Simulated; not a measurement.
# Fe, r2SCAN: a self-consistent calculation at fixed positions

Program: an electronic-structure code (development build), plane waves with its own PAW datasets. The cell is a known structure type with other elements put in, at an estimated volume. It was generated, and needn't be a real material.

## Input

Lengths are in Å, energies in eV and positions fractional. Keys for the starting density, mixing and convergence are left out.

```yaml
crystal:
  lattice:
    - [-1.458387, 1.458387, 1.458387]
    - [1.458387, -1.458387, 1.458387]
    - [1.458387, 1.458387, -1.458387]
  atoms:
    - { symbol: Fe, position: [0.0, 0.0, 0.0] }
kpoints:
  mp_grid: { grid: [9, 9, 9], shift: [0.0, 0.0, 0.0] }
magnetization:
  spin_polarized: false
scf:
  occupations: { method: fermi_dirac }
  lower_state_search: "off"
hamiltonian:
  pseudopotentials: { kind: paw }
  xc: r2scan
basis:
  ecutwfc: 500
```

## Result

- Free energy: -4484.5595 eV per cell, -4484.5595 eV per atom (its zero depends on the PAW datasets)
- Energy extrapolated to zero smearing: -4484.4959 eV per cell
- Valence electrons: 16
- k-points at the start of the run: 35
- Spin: not polarised

Electrons near each atom are the smooth valence density's integral over a sphere (radii in Å: Fe 1.40). The spheres may overlap, only waves up to 11 Å⁻¹ are summed, and the values aren't ionic charges.

| Atom | Electrons |
|---|---|
| Fe 1 | 15.83 |

Long-wave Fourier components of the smooth valence density, as its integral over the cell times exp(-iG·r), in electrons:

| h k l | d, Å | Re | Im |
|---|---|---|---|
| 0 0 1 | 2.062 | 8.59 | 0.00 |
| 0 1 0 | 2.062 | 8.59 | 0.00 |
| 0 1 -1 | 2.062 | 8.59 | 0.00 |
| 1 0 0 | 2.062 | 8.59 | 0.00 |
| 1 0 -1 | 2.062 | 8.59 | 0.00 |
| 1 -1 0 | 2.062 | 8.59 | 0.00 |
| 1 1 -1 | 1.458 | 5.66 | 0.00 |
| 1 -1 1 | 1.458 | 5.66 | 0.00 |
| 1 -1 -1 | 1.458 | 5.66 | 0.00 |
| 0 1 1 | 1.191 | 3.92 | 0.00 |
| 0 1 -2 | 1.191 | 3.92 | 0.00 |
| 0 2 -1 | 1.191 | 3.92 | 0.00 |
| 1 0 1 | 1.191 | 3.92 | 0.00 |
| 1 0 -2 | 1.191 | 3.92 | 0.00 |

This state isn't known to be the ground state.
